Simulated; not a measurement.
# Ti4O6, r2SCAN: a self-consistent calculation at fixed positions

Program: an electronic-structure code (development build), plane waves with its own PAW datasets. The cell is a known structure type with other elements put in, at an estimated volume. It was generated, and needn't be a real material.

## Input

Lengths are in Å, energies in eV and positions fractional. Keys for the starting density, mixing and convergence are left out.

```yaml
crystal:
  lattice:
    - [2.361895, 4.090918, 0.0]
    - [-2.361895, 4.090918, 0.0]
    - [0.0, -2.727279, 4.299832]
  atoms:
    - { symbol: Ti, position: [0.35223, 0.35223, 0.05669] }
    - { symbol: Ti, position: [0.14777, 0.14777, 0.44331] }
    - { symbol: Ti, position: [0.64777, 0.64777, 0.94331] }
    - { symbol: Ti, position: [0.85223, 0.85223, 0.55669] }
    - { symbol: O, position: [0.94378, 0.55622, 0.75] }
    - { symbol: O, position: [0.25, 0.94378, 0.75] }
    - { symbol: O, position: [0.55622, 0.25, 0.75] }
    - { symbol: O, position: [0.05622, 0.44378, 0.25] }
    - { symbol: O, position: [0.75, 0.05622, 0.25] }
    - { symbol: O, position: [0.44378, 0.75, 0.25] }
kpoints:
  mp_grid: { grid: [5, 5, 4], shift: [0.0, 0.0, 0.5] }
magnetization:
  spin_polarized: false
scf:
  occupations: { method: fermi_dirac, width: 0.0169 }
hamiltonian:
  pseudopotentials: { kind: paw }
  xc: r2scan
basis:
  ecutwfc: 500
```

## Result

- Free energy: -13440.6808 eV per cell, -1344.0681 eV per atom (its zero depends on the PAW datasets)
- Energy extrapolated to zero smearing: -13440.6792 eV per cell
- Valence electrons: 84
- k-points at the start of the run: 30
- Spin: not polarised

Electrons near each atom are the smooth valence density's integral over a sphere (radii in Å: Ti 1.40, O 0.95). The spheres may overlap, only waves up to 11 Å⁻¹ are summed, and the values aren't ionic charges.

| Atom | Electrons |
|---|---|
| Ti 1 | 12.97 |
| Ti 2 | 12.97 |
| Ti 3 | 12.97 |
| Ti 4 | 12.97 |
| O 5 | 6.03 |
| O 6 | 6.03 |
| O 7 | 6.03 |
| O 8 | 6.03 |
| O 9 | 6.03 |
| O 10 | 6.03 |

Long-wave Fourier components of the smooth valence density, as its integral over the cell times exp(-iG·r), in electrons:

| h k l | d, Å | Re | Im |
|---|---|---|---|
| 1 1 0 | 3.455 | -12.2 | 0.00 |
| 0 1 -1 | 3.455 | -12.2 | 0.00 |
| 1 0 -1 | 3.455 | -12.2 | 0.00 |
| 0 1 1 | 2.533 | -18.8 | 0.00 |
| 1 0 1 | 2.533 | -18.8 | 0.00 |
| 1 1 -2 | 2.533 | -18.8 | 0.00 |
| 1 2 -1 | 2.362 | 12.8 | 0.00 |
| 1 -1 0 | 2.362 | 12.8 | 0.00 |
| 2 1 -1 | 2.362 | 12.8 | 0.00 |
| 0 0 2 | 2.150 | -4.34 | 0.00 |
| 1 2 0 | 2.070 | 16.4 | 0.00 |
| 2 1 0 | 2.070 | -16.4 | 0.00 |
| 1 2 -2 | 2.070 | -16.4 | 0.00 |
| 1 -1 1 | 2.070 | 16.4 | 0.00 |

This state isn't known to be the ground state.
